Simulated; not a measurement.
# CuF2, PBE with spin-orbit coupling: a self-consistent calculation at fixed positions

Program: an electronic-structure code (development build), plane waves with its own PAW datasets. The cell is a known structure type with other elements put in, at an estimated volume. It was generated, and needn't be a real material.

## Input

Lengths are in Å, energies in eV and positions fractional. Keys for the starting density, mixing and convergence are left out.

```yaml
crystal:
  lattice:
    - [0.0, 0.0, 2.94299263]
    - [0.0, -3.93477107, 1.47149632]
    - [6.1447106, 0.0, -1.47149632]
  atoms:
    - { symbol: Cu, position: [0.75, 0.5, 0.5], spin: 1, spin_axis: [0.9725, 0.0, -0.23289] }
    - { symbol: F, position: [0.15, 0.5, 0.3] }
    - { symbol: F, position: [0.35, 0.5, 0.7] }
kpoints:
  mp_grid: { grid: [7, 5, 3], shift: [0.5, 0.0, 0.0] }
magnetization:
  noncollinear: true
  spin_orbit: true
scf:
  occupations: { method: gaussian, width: 0.056 }
hamiltonian:
  pseudopotentials: { kind: paw_fr }
  xc: pbe
basis:
  ecutwfc: 420
```

## Result

- Free energy: -8240.9105 eV per cell, -2746.9702 eV per atom (its zero depends on the PAW datasets)
- Energy extrapolated to zero smearing: -8240.9105 eV per cell
- Valence electrons: 33
- k-points at the start of the run: 53
- Spin: spinor wavefunctions
- Total spin moment of the cell: about (1.0, 0.0, -0.2) μB

Electrons near each atom are the smooth valence density's integral over a sphere (radii in Å: Cu 1.40, F 0.96). The spheres may overlap, only waves up to 11 Å⁻¹ are summed, and the values aren't ionic charges. The spin moments are the program's own, under a smooth weight round each atom that overlaps its neighbours', so an atom can show some of a neighbour's spin and they needn't add up to the total.

| Atom | Electrons | Spin moment (x, y, z), μB |
|---|---|---|
| Cu 1 | 18.88 | 0.67, 0.00, -0.16 |
| F 2 | 6.66 | 0.22, 0.00, -0.05 |
| F 3 | 6.66 | 0.22, 0.00, -0.05 |

Long-wave Fourier components of the smooth valence density, as its integral over the cell times exp(-iG·r), in electrons:

| h k l | d, Å | Re | Im |
|---|---|---|---|
| 0 0 1 | 6.145 | -21.4 | 0.00 |
| 0 1 0 | 3.935 | -28.0 | 0.00 |
| 0 1 1 | 3.314 | 18.5 | 0.00 |
| 0 1 -1 | 3.314 | 18.5 | 0.00 |
| 0 0 2 | 3.072 | 5.63 | 0.00 |
| 1 0 -1 | 2.690 | 0.00 | -5.38 |
| 1 1 -1 | 2.690 | 0.00 | 5.38 |
| 1 0 0 | 2.690 | 0.00 | 5.38 |
| 1 1 0 | 2.690 | 0.00 | -5.38 |
| 0 1 2 | 2.422 | -5.35 | 0.00 |
| 0 1 -2 | 2.422 | -5.35 | 0.00 |
| 1 0 -2 | 2.287 | 0.00 | 15.3 |
| 1 1 -2 | 2.287 | 0.00 | -15.3 |
| 1 0 1 | 2.287 | 0.00 | -15.3 |

This state isn't known to be the ground state.
